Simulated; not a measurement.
# K2F4Cu, PBE +U with spin-orbit coupling: a self-consistent calculation at fixed positions

Program: an electronic-structure code (development build), plane waves with its own PAW datasets. The cell is a known structure type with other elements put in, at an estimated volume. It was generated, and needn't be a real material.

## Input

Lengths are in Å, energies in eV and positions fractional. Keys for the starting density, mixing and convergence are left out.

```yaml
crystal:
  lattice:
    - [0.0, 4.099497, 0.0]
    - [4.099497, 0.0, 0.0]
    - [2.049749, 2.049749, -6.621527]
  atoms:
    - { symbol: K, position: [0.3538, 0.3538, 0.2924] }
    - { symbol: K, position: [0.6462, 0.6462, 0.7076] }
    - { symbol: F, position: [0.0, 0.5, 0.0] }
    - { symbol: F, position: [0.5, 0.0, 0.0] }
    - { symbol: Cu, position: [0.0, 0.0, 0.0], spin: 1, spin_axis: [-0.21324, -0.13555, 0.96755] }
    - { symbol: F, position: [0.1546, 0.1546, 0.6908] }
    - { symbol: F, position: [0.8454, 0.8454, 0.3092] }
kpoints:
  mp_grid: { grid: [5, 5, 3], shift: [0.0, 0.0, 0.0] }
magnetization:
  noncollinear: true
  spin_orbit: true
scf:
  occupations: { method: methfessel_paxton, width: 0.0305 }
hamiltonian:
  pseudopotentials: { kind: paw_fr }
  xc: pbe
  hubbard:
    projectors: all-electron-ortho-atomic
    sites: [{ species: Cu, l: d, u_eff: 5.21 }]
basis:
  ecutwfc: 420
```

## Result

- Free energy: -12938.6083 eV per cell, -1848.3726 eV per atom (its zero depends on the PAW datasets)
- Energy extrapolated to zero smearing: -12938.6083 eV per cell
- Valence electrons: 65
- k-points at the start of the run: 38
- Spin: spinor wavefunctions
- Total spin moment of the cell: about (-0.2, -0.1, 0.4) μB

Electrons near each atom are the smooth valence density's integral over a sphere (radii in Å: K 1.40, F 0.96, Cu 1.40). The spheres may overlap, only waves up to 11 Å⁻¹ are summed, and the values aren't ionic charges. The spin moments are the program's own, under a smooth weight round each atom that overlaps its neighbours', so an atom can show some of a neighbour's spin and they needn't add up to the total.

| Atom | Electrons | Spin moment (x, y, z), μB |
|---|---|---|
| K 1 | 7.81 | 0.00, 0.00, 0.00 |
| K 2 | 7.81 | 0.00, 0.00, 0.00 |
| F 3 | 6.72 | -0.05, 0.02, -0.01 |
| F 4 | 6.72 | 0.04, -0.03, 0.02 |
| Cu 5 | 18.51 | -0.17, -0.10, 0.28 |
| F 6 | 6.68 | -0.03, -0.02, 0.05 |
| F 7 | 6.68 | -0.03, -0.02, 0.05 |

Eigenvalues of the Hubbard occupation matrices (spin and orbital together):

- Cu 5 3d: 0.20 0.99 0.99 0.99 1.00 1.00 1.00 1.00 1.00 1.00

Long-wave Fourier components of the smooth valence density, as its integral over the cell times exp(-iG·r), in electrons:

| h k l | d, Å | Re | Im |
|---|---|---|---|
| 0 0 1 | 6.622 | 22.2 | 0.00 |
| 0 1 1 | 3.916 | 15.3 | 0.00 |
| 1 0 1 | 3.916 | 15.3 | 0.00 |
| 0 1 0 | 3.916 | 15.3 | 0.00 |
| 1 0 0 | 3.916 | 15.3 | 0.00 |
| 0 0 2 | 3.311 | 8.42 | 0.00 |
| 0 1 2 | 3.004 | 12.9 | 0.00 |
| 1 0 2 | 3.004 | 12.9 | 0.00 |
| 0 1 -1 | 3.004 | 12.9 | 0.00 |
| 1 0 -1 | 3.004 | 12.9 | 0.00 |
| 1 -1 0 | 2.899 | 24.0 | 0.00 |
| 1 1 1 | 2.899 | 24.0 | 0.00 |
| 1 1 2 | 2.655 | -2.84 | 0.00 |
| 1 -1 1 | 2.655 | -2.84 | 0.00 |

This state isn't known to be the ground state.
